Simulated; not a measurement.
# Y2Ta2Br8, a composed functional: a self-consistent calculation at fixed positions

Program: an electronic-structure code (development build), plane waves with its own PAW datasets. The cell is a known structure type with other elements put in, at an estimated volume. It was generated, and needn't be a real material.

## Input

Lengths are in Å, energies in eV and positions fractional. Keys for the starting density, mixing and convergence are left out.

```yaml
crystal:
  lattice:
    - [6.920689, 0.0, 0.0]
    - [0.0, 7.128624, 0.0]
    - [-0.749545, 0.0, 6.640514]
  atoms:
    - { symbol: "Y", position: [0.25, 0.7694, 0.0] }
    - { symbol: "Y", position: [0.75, 0.2306, 0.0] }
    - { symbol: Ta, position: [0.25, 0.3056, 0.5] }
    - { symbol: Ta, position: [0.75, 0.6944, 0.5] }
    - { symbol: Br, position: [0.49, 0.462, 0.266] }
    - { symbol: Br, position: [0.01, 0.462, 0.734] }
    - { symbol: Br, position: [0.51, 0.538, 0.734] }
    - { symbol: Br, position: [0.99, 0.538, 0.266] }
    - { symbol: Br, position: [0.081, 0.069, 0.258] }
    - { symbol: Br, position: [0.419, 0.069, 0.742] }
    - { symbol: Br, position: [0.919, 0.931, 0.742] }
    - { symbol: Br, position: [0.581, 0.931, 0.258] }
kpoints:
  mp_grid: { grid: [3, 3, 3], shift: [0.5, 0.0, 0.5] }
magnetization:
  spin_polarized: false
scf:
  occupations: { method: gaussian, width: 0.0401 }
  lower_state_search: "off"
hamiltonian:
  pseudopotentials: { kind: paw }
  xc: { exchange: r2scan, correlation: pbesol }
basis:
  ecutwfc: 500
```

## Result

- Free energy: -50047.7623 eV per cell, -4170.6469 eV per atom (its zero depends on the PAW datasets)
- Energy extrapolated to zero smearing: -50047.7605 eV per cell
- Valence electrons: 104
- k-points at the start of the run: 10
- Spin: not polarised

Electrons near each atom are the smooth valence density's integral over a sphere (radii in Å: Y 1.40, Ta 1.40, Br 1.40). The spheres may overlap, only waves up to 11 Å⁻¹ are summed, and the values aren't ionic charges.

| Atom | Electrons |
|---|---|
| Y 1 | 8.68 |
| Y 2 | 8.68 |
| Ta 3 | 11.24 |
| Ta 4 | 11.24 |
| Br 5 | 6.24 |
| Br 6 | 6.24 |
| Br 7 | 6.24 |
| Br 8 | 6.24 |
| Br 9 | 6.25 |
| Br 10 | 6.25 |
| Br 11 | 6.25 |
| Br 12 | 6.25 |

Long-wave Fourier components of the smooth valence density, as its integral over the cell times exp(-iG·r), in electrons:

| h k l | d, Å | Re | Im |
|---|---|---|---|
| 0 1 0 | 7.129 | -7.03 | 0.00 |
| 0 0 1 | 6.641 | -7.88 | 0.00 |
| 1 1 0 | 4.949 | -7.52 | 0.00 |
| 1 -1 0 | 4.949 | 7.52 | 0.00 |
| 0 1 1 | 4.859 | 9.64 | 0.00 |
| 0 1 -1 | 4.859 | 9.64 | 0.00 |
| 1 1 -1 | 4.131 | 32.8 | 0.00 |
| 1 -1 -1 | 4.131 | -32.8 | 0.00 |
| 1 1 1 | 3.823 | 26.4 | 0.00 |
| 1 -1 1 | 3.823 | -26.4 | 0.00 |
| 0 2 0 | 3.564 | -0.96 | 0.00 |
| 2 0 0 | 3.438 | -5.42 | 0.00 |
| 0 0 2 | 3.320 | -0.37 | 0.00 |
| 2 0 -1 | 3.204 | 11.0 | 0.00 |

This state isn't known to be the ground state.
